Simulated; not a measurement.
# V2F8, r2SCAN: a self-consistent calculation at fixed positions

Program: an electronic-structure code (development build), plane waves with its own PAW datasets. The cell is a known structure type with other elements put in, at an estimated volume. It was generated, and needn't be a real material.

## Input

Lengths are in Å, energies in eV and positions fractional. Keys for the starting density, mixing and convergence are left out.

```yaml
crystal:
  lattice:
    - [4.033157, 4.033157, 0.0]
    - [-4.033157, 4.033157, 0.0]
    - [2.016579, 2.016579, -4.013374]
  atoms:
    - { symbol: V, position: [0.0, 0.0, 0.0], spin: 2.0 }
    - { symbol: V, position: [0.5, 0.5, 0.0], spin: -2.0 }
    - { symbol: F, position: [0.25, 0.25, 0.0] }
    - { symbol: F, position: [0.75, 0.75, 0.0] }
    - { symbol: F, position: [0.25, 0.75, 0.0] }
    - { symbol: F, position: [0.75, 0.25, 0.0] }
    - { symbol: F, position: [0.2277, 0.0, 0.5446] }
    - { symbol: F, position: [0.7277, 0.5, 0.5446] }
    - { symbol: F, position: [0.2723, 0.5, 0.4554] }
    - { symbol: F, position: [0.7723, 0.0, 0.4554] }
kpoints:
  mp_grid: { grid: [4, 3, 5], shift: [0.0, 0.5, 0.0] }
magnetization:
  spin_polarized: true
scf:
  occupations: { method: fermi_dirac }
hamiltonian:
  pseudopotentials: { kind: paw }
  xc: r2scan
basis:
  ecutwfc: 500
```

## Result

- Free energy: -12318.8546 eV per cell, -1231.8855 eV per atom (its zero depends on the PAW datasets)
- Energy extrapolated to zero smearing: -12318.8532 eV per cell
- Valence electrons: 82
- k-points at the start of the run: 22
- Spin: collinear
- Total spin moment of the cell: about 0.0 μB

Electrons near each atom are the smooth valence density's integral over a sphere (radii in Å: V 1.40, F 0.96). The spheres may overlap, only waves up to 11 Å⁻¹ are summed, and the values aren't ionic charges. The spin moments are the program's own, from other spheres that don't overlap.

| Atom | Electrons | Spin moment, μB |
|---|---|---|
| V 1 | 12.71 | 0.82 |
| V 2 | 12.71 | -0.82 |
| F 3 | 6.72 | 0.00 |
| F 4 | 6.72 | 0.00 |
| F 5 | 6.72 | 0.00 |
| F 6 | 6.72 | 0.00 |
| F 7 | 6.66 | -0.06 |
| F 8 | 6.66 | 0.06 |
| F 9 | 6.66 | 0.06 |
| F 10 | 6.66 | -0.06 |

Long-wave Fourier components of the smooth valence density, as the integral over the cell of the density times exp(-iG·r), in electrons:

| h k l | d, Å | Re | Im |
|---|---|---|---|
| 0 0 1 | 4.013 | 19.8 | 0.00 |
| 1 1 0 | 3.604 | 21.1 | 0.00 |
| 1 1 1 | 3.604 | 21.1 | 0.00 |
| 1 -1 0 | 3.604 | 21.1 | 0.00 |
| 1 -1 1 | 3.604 | 21.1 | 0.00 |
| 0 2 0 | 2.852 | 15.3 | 0.00 |
| 2 0 1 | 2.852 | 15.3 | 0.00 |
| 0 2 1 | 2.325 | -22.8 | 0.00 |
| 0 2 -1 | 2.325 | -22.8 | 0.00 |
| 2 0 2 | 2.325 | -22.8 | 0.00 |
| 2 0 0 | 2.325 | -22.8 | 0.00 |
| 1 1 2 | 2.230 | 5.26 | 0.00 |
| 1 1 -1 | 2.230 | 5.26 | 0.00 |
| 1 -1 2 | 2.230 | 5.26 | 0.00 |

This state isn't known to be the ground state.
